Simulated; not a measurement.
# Cl4PdNa2, r2SCAN: a self-consistent calculation at fixed positions

Program: an electronic-structure code (development build), plane waves with its own PAW datasets. The cell is a known structure type with other elements put in, then strained and with its atoms displaced. It was generated, and needn't be a real material.

## Input

Lengths are in Å, energies in eV and positions fractional. Keys for the starting density, mixing and convergence are left out.

```yaml
crystal:
  lattice:
    - [6.805294, -0.043122, 0.045275]
    - [-0.043122, 6.716108, -0.006426]
    - [0.026331, -0.003737, 3.933027]
  atoms:
    - { symbol: Cl, position: [0.228195, 0.22503, 0.009252] }
    - { symbol: Cl, position: [0.761743, 0.234443, 0.000894] }
    - { symbol: Cl, position: [0.769592, 0.770753, 0.990993] }
    - { symbol: Cl, position: [0.234987, 0.76201, 0.007994] }
    - { symbol: Pd, position: [0.991933, 0.994342, 0.991344] }
    - { symbol: Na, position: [0.498821, 0.008469, 0.51454] }
    - { symbol: Na, position: [0.006815, 0.501665, 0.495624] }
kpoints:
  mp_grid: { grid: [3, 3, 5], shift: [0.0, 0.5, 0.0] }
magnetization:
  spin_polarized: false
scf:
  occupations: { method: gaussian, width: 0.0346 }
  lower_state_search: "off"
hamiltonian:
  pseudopotentials: { kind: paw }
  xc: r2scan
basis:
  ecutwfc: 500
```

## Result

- Free energy: -14306.8288 eV per cell, -2043.8327 eV per atom (its zero depends on the PAW datasets)
- Energy extrapolated to zero smearing: -14306.8288 eV per cell
- Valence electrons: 64
- k-points at the start of the run: 23
- Spin: not polarised

Electrons near each atom are the smooth valence density's integral over a sphere (radii in Å: Cl 1.28, Pd 1.40, Na 1.40). The spheres may overlap, only waves up to 11 Å⁻¹ are summed, and the values aren't ionic charges.

| Atom | Electrons |
|---|---|
| Cl 1 | 6.32 |
| Cl 2 | 6.29 |
| Cl 3 | 6.40 |
| Cl 4 | 6.27 |
| Pd 5 | 17.74 |
| Na 6 | 8.12 |
| Na 7 | 8.12 |

Long-wave Fourier components of the smooth valence density, as the integral over the cell of the density times exp(-iG·r), in electrons:

| h k l | d, Å | Re | Im |
|---|---|---|---|
| 1 0 0 | 6.804 | 18.9 | 0.43 |
| 0 1 0 | 6.716 | 19.1 | 0.26 |
| 1 -1 0 | 4.811 | -0.22 | -0.05 |
| 1 1 0 | 4.750 | -0.06 | 2.07 |
| 0 0 1 | 3.933 | 18.0 | 0.94 |
| 1 0 1 | 3.425 | 13.7 | 0.82 |
| 2 0 0 | 3.402 | 10.3 | 0.51 |
| 0 1 -1 | 3.396 | 14.7 | -0.72 |
| 0 1 1 | 3.391 | 14.2 | 2.23 |
| 1 0 -1 | 3.385 | 14.9 | 1.17 |
| 0 2 0 | 3.358 | 10.5 | -0.38 |
| 1 -1 1 | 3.061 | 25.0 | 0.74 |
| 2 -1 0 | 3.051 | 10.8 | 1.73 |
| 1 1 1 | 3.041 | 24.9 | 0.38 |

This state isn't known to be the ground state.
